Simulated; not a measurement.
# Co4SmO3Ge, PBE: a self-consistent calculation at fixed positions

Program: an electronic-structure code (development build), plane waves with its own PAW datasets. The cell is a stack of two films. It was generated, and needn't be a real material.

## Input

Lengths are in Å, energies in eV and positions fractional. Keys for the starting density, mixing and convergence are left out.

```yaml
crystal:
  lattice:
    - [3.678361, 0.199162, 0.039117]
    - [-0.199162, -3.623963, -0.023089]
    - [0.085253, 0.050322, 7.970997]
  atoms:
    - { symbol: Co, position: [0.478191, 0.446148, 0.106342] }
    - { symbol: Sm, position: [0.979794, 0.952908, 0.366269] }
    - { symbol: O, position: [0.488383, 0.992546, 0.128156] }
    - { symbol: O, position: [0.014365, 0.453025, 0.126938] }
    - { symbol: O, position: [0.47931, 0.441808, 0.360832] }
    - { symbol: Co, position: [0.468881, 0.545009, 0.869184] }
    - { symbol: Co, position: [0.993795, 0.519446, 0.648828] }
    - { symbol: Co, position: [0.003409, 0.032685, 0.860428] }
    - { symbol: Ge, position: [0.489792, 0.056308, 0.645025] }
kpoints:
  mp_grid: { grid: [5, 5, 3], shift: [0.0, 0.0, 0.5] }
magnetization:
  spin_polarized: false
scf:
  occupations: { method: fermi_dirac }
  lower_state_search: "off"
hamiltonian:
  pseudopotentials: { kind: paw }
  xc: pbe
basis:
  ecutwfc: 420
```

## Result

- Free energy: -34738.6487 eV per cell, -3859.8499 eV per atom (its zero depends on the PAW datasets)
- Energy extrapolated to zero smearing: -34738.1425 eV per cell
- Valence electrons: 116
- k-points at the start of the run: 38
- Spin: not polarised

Electrons near each atom are the smooth valence density's integral over a sphere (radii in Å: Co 1.39, Sm 1.40, O 0.95, Ge 1.40). The spheres may overlap, only waves up to 11 Å⁻¹ are summed, and the values aren't ionic charges.

| Atom | Electrons |
|---|---|
| Co 1 | 18.95 |
| Sm 2 | 13.72 |
| O 3 | 5.74 |
| O 4 | 5.70 |
| O 5 | 5.58 |
| Co 6 | 17.29 |
| Co 7 | 16.86 |
| Co 8 | 16.62 |
| Ge 9 | 13.29 |

Long-wave Fourier components of the smooth valence density, as its integral over the cell times exp(-iG·r), in electrons:

| h k l | d, Å | Re | Im |
|---|---|---|---|
| 0 0 1 | 7.969 | 11.1 | 14.3 |
| 0 0 2 | 3.985 | -9.76 | -4.19 |
| 1 0 0 | 3.661 | -4.86 | -5.12 |
| 0 1 0 | 3.608 | -10.8 | -5.49 |
| 1 0 1 | 3.353 | -14.6 | 3.68 |
| 1 0 -1 | 3.302 | -16.4 | -12.1 |
| 0 1 -1 | 3.300 | -9.40 | -4.72 |
| 0 1 1 | 3.273 | -13.1 | -1.21 |
| 1 0 2 | 2.724 | -5.73 | 12.3 |
| 1 -1 0 | 2.722 | 17.6 | -1.19 |
| 0 1 -2 | 2.689 | 5.39 | -17.4 |
| 1 0 -2 | 2.669 | -5.23 | -12.3 |
| 0 1 2 | 2.660 | -10.8 | 16.7 |
| 0 0 3 | 2.656 | -1.43 | -2.10 |

This state isn't known to be the ground state.
